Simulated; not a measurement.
# O6Sr2CuTe, PBE: a self-consistent calculation at fixed positions

Program: an electronic-structure code (development build), plane waves with its own PAW datasets. The cell is a slab in vacuum. It was generated, and needn't be a real material.

## Input

Lengths are in Å, energies in eV and positions fractional. Keys for the starting density, mixing and convergence are left out.

```yaml
crystal:
  lattice:
    - [5.315531, 0.0, 0.0]
    - [-2.767869, 4.97715, 0.0]
    - [0.0, 0.0, 20.22514433]
  atoms:
    - { symbol: O, position: [0.23521, 0.258742, 0.40557901] }
    - { symbol: O, position: [0.476486, 0.570631, 0.51349795] }
    - { symbol: O, position: [0.952486, 0.514609, 0.49628056] }
    - { symbol: O, position: [0.017678, 0.811567, 0.60821171] }
    - { symbol: O, position: [0.442086, 0.068322, 0.50250469] }
    - { symbol: O, position: [0.720857, 0.690986, 0.40042681] }
    - { symbol: Sr, position: [0.892742, 0.013096, 0.50783667] }
    - { symbol: Sr, position: [0.257988, 0.750619, 0.39178829] }
    - { symbol: Cu, position: [0.257173, 0.662109, 0.56555927] }
    - { symbol: Te, position: [0.606723, 0.397205, 0.44831042] }
kpoints:
  mp_grid: { grid: [4, 4, 1], shift: [0.0, 0.0, 0.0] }
magnetization:
  spin_polarized: false
scf:
  occupations: { method: fermi_dirac }
hamiltonian:
  pseudopotentials: { kind: paw }
  xc: pbe
basis:
  ecutwfc: 420
```

## Result

- Free energy: -24094.7321 eV per cell, -2409.4732 eV per atom (its zero depends on the PAW datasets)
- Energy extrapolated to zero smearing: -24094.6221 eV per cell
- Valence electrons: 91
- k-points at the start of the run: 10
- Spin: not polarised

Electrons near each atom are the smooth valence density's integral over a sphere (radii in Å: O 0.95, Sr 1.40, Cu 1.40, Te 1.40). The spheres may overlap, only waves up to 11 Å⁻¹ are summed, and the values aren't ionic charges.

| Atom | Electrons |
|---|---|
| O 1 | 5.65 |
| O 2 | 5.77 |
| O 3 | 5.73 |
| O 4 | 5.35 |
| O 5 | 5.64 |
| O 6 | 5.82 |
| Sr 7 | 8.09 |
| Sr 8 | 7.99 |
| Cu 9 | 18.73 |
| Te 10 | 15.45 |

Long-wave Fourier components of the smooth valence density, as its integral over the cell times exp(-iG·r), in electrons:

| h k l | d, Å | Re | Im |
|---|---|---|---|
| 0 0 1 | 20.225 | -81.9 | -5.56 |
| 0 0 2 | 10.113 | 58.4 | 7.90 |
| 0 0 3 | 6.742 | -29.6 | -5.71 |
| 0 0 4 | 5.056 | 5.30 | 0.24 |
| 0 1 0 | 4.977 | -17.4 | 18.6 |
| 0 1 1 | 4.833 | 8.85 | -12.6 |
| 0 1 -1 | 4.833 | 23.2 | -17.3 |
| 1 -1 0 | 4.732 | -4.30 | -5.90 |
| 1 0 0 | 4.646 | -5.59 | -13.4 |
| 1 -1 1 | 4.607 | -0.28 | -2.15 |
| 1 -1 -1 | 4.607 | 8.73 | 11.8 |
| 1 0 1 | 4.528 | 11.2 | 17.0 |
| 1 0 -1 | 4.528 | 0.81 | 4.72 |
| 0 1 2 | 4.466 | 1.22 | 2.15 |

This state isn't known to be the ground state.
